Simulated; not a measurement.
# Sr2Co2F8, a composed functional: a self-consistent calculation at fixed positions

Program: an electronic-structure code (development build), plane waves with its own PAW datasets. The cell is a known structure type with other elements put in, then strained and with its atoms displaced. It was generated, and needn't be a real material.

## Input

Lengths are in Å, energies in eV and positions fractional. Keys for the starting density, mixing and convergence are left out.

```yaml
crystal:
  lattice:
    - [6.134285, 0.036858, -0.039969]
    - [0.03155, 5.262825, -0.028102]
    - [-2.591515, -0.045884, 5.66175]
  atoms:
    - { symbol: Sr, position: [0.515926, 0.504216, 0.006703] }
    - { symbol: Sr, position: [0.486662, 0.006595, 0.501685] }
    - { symbol: Co, position: [0.99146, 0.021611, 0.991598] }
    - { symbol: Co, position: [0.002638, 0.49155, 0.509075] }
    - { symbol: F, position: [0.838464, 0.817142, 0.6748] }
    - { symbol: F, position: [0.131313, 0.287086, 0.833037] }
    - { symbol: F, position: [0.141096, 0.200622, 0.33397] }
    - { symbol: F, position: [0.868749, 0.700329, 0.189582] }
    - { symbol: F, position: [0.326623, 0.685396, 0.618296] }
    - { symbol: F, position: [0.661233, 0.209339, 0.866096] }
    - { symbol: F, position: [0.683225, 0.335382, 0.37213] }
    - { symbol: F, position: [0.333946, 0.819027, 0.120258] }
kpoints:
  mp_grid: { grid: [3, 4, 3], shift: [0.0, 0.5, 0.0] }
magnetization:
  spin_polarized: false
scf:
  occupations: { method: fermi_dirac }
  lower_state_search: "off"
hamiltonian:
  pseudopotentials: { kind: paw }
  xc: { exchange: pbe, correlation: lyp }
basis:
  ecutwfc: 420
```

## Result

- Free energy: -23823.6242 eV per cell, -1985.3020 eV per atom (its zero depends on the PAW datasets)
- Energy extrapolated to zero smearing: -23823.4649 eV per cell
- Valence electrons: 110
- k-points at the start of the run: 18
- Spin: not polarised

Electrons near each atom are the smooth valence density's integral over a sphere (radii in Å: Sr 1.40, Co 1.39, F 0.96). The spheres may overlap, only waves up to 11 Å⁻¹ are summed, and the values aren't ionic charges.

| Atom | Electrons |
|---|---|
| Sr 1 | 8.32 |
| Sr 2 | 8.30 |
| Co 3 | 16.10 |
| Co 4 | 16.20 |
| F 5 | 6.69 |
| F 6 | 6.67 |
| F 7 | 6.70 |
| F 8 | 6.68 |
| F 9 | 6.72 |
| F 10 | 6.75 |
| F 11 | 6.73 |
| F 12 | 6.71 |

Long-wave Fourier components of the smooth valence density, as its integral over the cell times exp(-iG·r), in electrons:

| h k l | d, Å | Re | Im |
|---|---|---|---|
| 0 0 1 | 5.644 | -0.83 | 1.28 |
| 1 0 0 | 5.561 | 19.3 | 1.24 |
| 0 1 0 | 5.262 | -0.49 | -3.27 |
| 1 0 -1 | 5.210 | 0.07 | 0.85 |
| 0 1 -1 | 3.870 | 17.3 | -2.92 |
| 1 1 0 | 3.835 | 2.27 | -4.86 |
| 0 1 1 | 3.829 | 20.0 | -0.12 |
| 1 -1 0 | 3.810 | -1.41 | 2.01 |
| 1 1 -1 | 3.732 | 44.6 | -1.74 |
| 1 -1 -1 | 3.674 | 44.1 | 0.85 |
| 1 0 1 | 3.322 | -0.82 | 1.57 |
| 1 0 -2 | 3.099 | 12.9 | -4.39 |
| 2 0 -1 | 3.058 | 0.81 | -1.13 |
| 0 0 2 | 2.822 | 20.5 | 0.68 |

This state isn't known to be the ground state.
